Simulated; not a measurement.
# Ni4Si4Ca2, a composed functional +U: a self-consistent calculation at fixed positions

Program: an electronic-structure code (development build), plane waves with its own PAW datasets. The cell is strained, with displaced atoms. It was generated, and needn't be a real material.

## Input

Lengths are in Å, energies in eV and positions fractional. Keys for the starting density, mixing and convergence are left out.

```yaml
crystal:
  lattice:
    - [-1.902822, 5.99789, 4.86082]
    - [3.939114, -0.021996, 0.082221]
    - [1.85883, 1.971201, -4.84421]
  atoms:
    - { symbol: Ni, position: [0.117948, 0.681399, 0.661762] }
    - { symbol: Ni, position: [0.661075, 0.760634, 0.155907] }
    - { symbol: Ni, position: [0.388128, 0.206223, 0.895229] }
    - { symbol: Ni, position: [0.883261, 0.187015, 0.421728] }
    - { symbol: Si, position: [0.165123, 0.363983, 0.461462] }
    - { symbol: Si, position: [0.691869, 0.410248, 0.913846] }
    - { symbol: Si, position: [0.307168, 0.638377, 0.98282] }
    - { symbol: Si, position: [0.819629, 0.646263, 0.56004] }
    - { symbol: Ca, position: [0.998755, 0.087464, 0.994863] }
    - { symbol: Ca, position: [0.517128, 0.039684, 0.531547] }
kpoints:
  mp_grid: { grid: [3, 5, 4], shift: [0.5, 0.5, 0.0] }
magnetization:
  spin_polarized: false
scf:
  occupations: { method: fermi_dirac }
  lower_state_search: "off"
hamiltonian:
  pseudopotentials: { kind: paw }
  xc: { exchange: r2scan, correlation: pbe }
  hubbard:
    projectors: all-electron-ortho-atomic
    sites: [{ species: Ni, l: d, u_eff: 4.42 }]
basis:
  ecutwfc: 500
```

## Result

- Free energy: -29573.3113 eV per cell, -2957.3311 eV per atom (its zero depends on the PAW datasets)
- Energy extrapolated to zero smearing: -29573.2296 eV per cell
- Valence electrons: 108
- k-points at the start of the run: 31
- Spin: not polarised

Electrons near each atom are the smooth valence density's integral over a sphere (radii in Å: Ni 1.38, Si 1.40, Ca 1.40). The spheres may overlap, only waves up to 11 Å⁻¹ are summed, and the values aren't ionic charges.

| Atom | Electrons |
|---|---|
| Ni 1 | 18.55 |
| Ni 2 | 17.99 |
| Ni 3 | 18.13 |
| Ni 4 | 18.26 |
| Si 5 | 3.74 |
| Si 6 | 3.61 |
| Si 7 | 4.35 |
| Si 8 | 4.27 |
| Ca 9 | 8.59 |
| Ca 10 | 8.53 |

Eigenvalues of the Hubbard occupation matrices (for one spin):

- Ni 1 3d: 0.89 0.89 0.91 0.92 0.94
- Ni 2 3d: 0.87 0.90 0.91 0.92 0.94
- Ni 3 3d: 0.88 0.89 0.90 0.92 0.94
- Ni 4 3d: 0.88 0.90 0.90 0.93 0.94

Long-wave Fourier components of the smooth valence density, as its integral over the cell times exp(-iG·r), in electrons:

| h k l | d, Å | Re | Im |
|---|---|---|---|
| 1 0 0 | 7.391 | 4.01 | 4.56 |
| 0 0 1 | 5.033 | -0.90 | 6.38 |
| 1 0 -1 | 4.886 | -49.7 | -7.84 |
| 0 1 0 | 3.705 | 11.8 | -4.32 |
| 2 0 0 | 3.695 | 7.18 | -0.22 |
| 1 0 1 | 3.684 | 9.27 | -2.67 |
| 1 -1 -1 | 3.600 | 3.87 | 5.83 |
| 2 0 -1 | 3.516 | -3.39 | -7.01 |
| 1 -1 0 | 3.510 | -1.13 | 5.79 |
| 0 1 1 | 3.435 | 4.12 | -5.20 |
| 1 1 0 | 3.144 | -7.82 | 7.25 |
| 2 -1 -1 | 3.069 | 0.01 | 2.40 |
| 2 -1 0 | 2.816 | -35.3 | 25.3 |
| 1 1 1 | 2.785 | -38.6 | -3.62 |

This state isn't known to be the ground state.
